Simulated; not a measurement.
# RbHo2Nb3F10, a composed functional: a self-consistent calculation at fixed positions

Program: an electronic-structure code (development build), plane waves with its own PAW datasets. The cell is a known structure type with other elements put in, at an estimated volume. It was generated, and needn't be a real material.

## Input

Lengths are in Å, energies in eV and positions fractional. Keys for the starting density, mixing and convergence are left out.

```yaml
crystal:
  lattice:
    - [4.062332, 0.0, 0.0]
    - [0.0, 4.062332, 0.0]
    - [0.0, 0.0, 15.697878]
  atoms:
    - { symbol: Rb, position: [0.5, 0.5, 0.5] }
    - { symbol: Ho, position: [0.5, 0.5, 0.14706] }
    - { symbol: Ho, position: [0.5, 0.5, 0.85294] }
    - { symbol: Nb, position: [0.0, 0.0, 0.0] }
    - { symbol: Nb, position: [0.0, 0.0, 0.28537] }
    - { symbol: Nb, position: [0.0, 0.0, 0.71463] }
    - { symbol: F, position: [0.0, 0.5, 0.0] }
    - { symbol: F, position: [0.5, 0.0, 0.0] }
    - { symbol: F, position: [0.0, 0.0, 0.1258] }
    - { symbol: F, position: [0.0, 0.0, 0.8742] }
    - { symbol: F, position: [0.0, 0.5, 0.2599] }
    - { symbol: F, position: [0.5, 0.0, 0.2599] }
    - { symbol: F, position: [0.0, 0.5, 0.7401] }
    - { symbol: F, position: [0.5, 0.0, 0.7401] }
    - { symbol: F, position: [0.0, 0.0, 0.396] }
    - { symbol: F, position: [0.0, 0.0, 0.604] }
kpoints:
  mp_grid: { grid: [5, 5, 2], shift: [0.0, 0.0, 0.5] }
magnetization:
  spin_polarized: false
scf:
  occupations: { method: methfessel_paxton, width: 0.0193 }
  lower_state_search: "off"
hamiltonian:
  pseudopotentials: { kind: paw }
  xc: { exchange: b88, correlation: pbe }
basis:
  ecutwfc: 420
```

## Result

- Free energy: -47776.9034 eV per cell, -2986.0565 eV per atom (its zero depends on the PAW datasets)
- Energy extrapolated to zero smearing: -47776.9034 eV per cell
- Valence electrons: 160
- k-points at the start of the run: 6
- Spin: not polarised

Electrons near each atom are the smooth valence density's integral over a sphere (radii in Å: Rb 1.40, Ho 1.40, Nb 1.40, F 0.96). The spheres may overlap, only waves up to 11 Å⁻¹ are summed, and the values aren't ionic charges.

| Atom | Electrons |
|---|---|
| Rb 1 | 7.45 |
| Ho 2 | 18.99 |
| Ho 3 | 18.99 |
| Nb 4 | 12.14 |
| Nb 5 | 12.26 |
| Nb 6 | 12.26 |
| F 7 | 6.78 |
| F 8 | 6.78 |
| F 9 | 6.75 |
| F 10 | 6.75 |
| F 11 | 6.78 |
| F 12 | 6.78 |
| F 13 | 6.78 |
| F 14 | 6.78 |
| F 15 | 6.85 |
| F 16 | 6.85 |

Long-wave Fourier components of the smooth valence density, as its integral over the cell times exp(-iG·r), in electrons:

| h k l | d, Å | Re | Im |
|---|---|---|---|
| 0 0 1 | 15.698 | 34.1 | 0.00 |
| 0 0 2 | 7.849 | -22.1 | 0.00 |
| 0 0 3 | 5.233 | -3.37 | 0.00 |
| 0 1 0 | 4.062 | 13.1 | 0.00 |
| 1 0 0 | 4.062 | 13.1 | 0.00 |
| 0 1 1 | 3.933 | -9.92 | 0.00 |
| 0 1 -1 | 3.933 | -9.92 | 0.00 |
| 1 0 1 | 3.933 | -9.92 | 0.00 |
| 1 0 -1 | 3.933 | -9.92 | 0.00 |
| 0 0 4 | 3.925 | 11.0 | 0.00 |
| 0 1 2 | 3.608 | -0.17 | 0.00 |
| 0 1 -2 | 3.608 | -0.17 | 0.00 |
| 1 0 2 | 3.608 | -0.17 | 0.00 |
| 1 0 -2 | 3.608 | -0.17 | 0.00 |

This state isn't known to be the ground state.
